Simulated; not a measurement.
# KH, r2SCAN0: a self-consistent calculation at fixed positions

Program: an electronic-structure code (development build), plane waves with its own PAW datasets. The cell is strained, with displaced atoms. It was generated, and needn't be a real material.

## Input

Lengths are in Å, energies in eV and positions fractional. Keys for the starting density, mixing and convergence are left out.

```yaml
crystal:
  lattice:
    - [-0.054005, 2.986583, 2.973584]
    - [2.803389, 0.032678, 2.886901]
    - [2.801633, 2.898145, 0.034434]
  atoms:
    - { symbol: K, position: [0.877809, 0.03549, 0.977304] }
    - { symbol: H, position: [0.381112, 0.632417, 0.50255] }
kpoints:
  mp_grid: { grid: [3, 4, 4], shift: [0, 0, 0] }
magnetization:
  spin_polarized: false
scf:
  occupations: { method: fermi_dirac }
hamiltonian:
  pseudopotentials: { kind: paw }
  xc: r2scan0
basis:
  ecutwfc: 500
```

## Result

The hybrid ran on the mesh above. Its free energy and density were then corrected to a 5×6×6 mesh, by adding the change that an r2SCAN run showed between the two meshes.

- Free energy: -1558.8269 eV per cell, -779.4135 eV per atom (its zero depends on the PAW datasets)
- Valence electrons: 10
- k-points at the start of the run: 26
- Spin: not polarised

Electrons near each atom are the smooth valence density's integral over a sphere (radii in Å: K 1.40, H 0.66). The spheres may overlap, only waves up to 11 Å⁻¹ are summed, and the values aren't ionic charges.

| Atom | Electrons |
|---|---|
| K 1 | 7.83 |
| H 2 | 0.61 |

Long-wave Fourier components of the smooth valence density, as its integral over the cell times exp(-iG·r), in electrons:

| h k l | d, Å | Re | Im |
|---|---|---|---|
| 1 0 0 | 3.423 | 3.33 | 3.25 |
| 1 1 1 | 3.337 | 3.34 | 3.59 |
| 0 1 0 | 3.291 | 4.70 | -0.53 |
| 0 0 1 | 3.288 | 4.47 | 0.79 |
| 1 0 1 | 2.924 | 3.66 | 4.47 |
| 1 1 0 | 2.911 | 5.06 | 2.48 |
| 0 1 1 | 2.829 | 5.33 | -1.00 |
| 2 1 1 | 2.107 | 0.77 | 3.51 |
| 1 -1 0 | 2.052 | 1.69 | 3.05 |
| 1 0 -1 | 2.047 | 2.83 | 2.12 |
| 0 1 -1 | 2.022 | 3.11 | -1.40 |
| 1 1 2 | 2.014 | 2.46 | 2.14 |
| 1 2 1 | 2.011 | 2.93 | 0.97 |
| 2 0 1 | 1.790 | -0.28 | 1.97 |

This state isn't known to be the ground state.
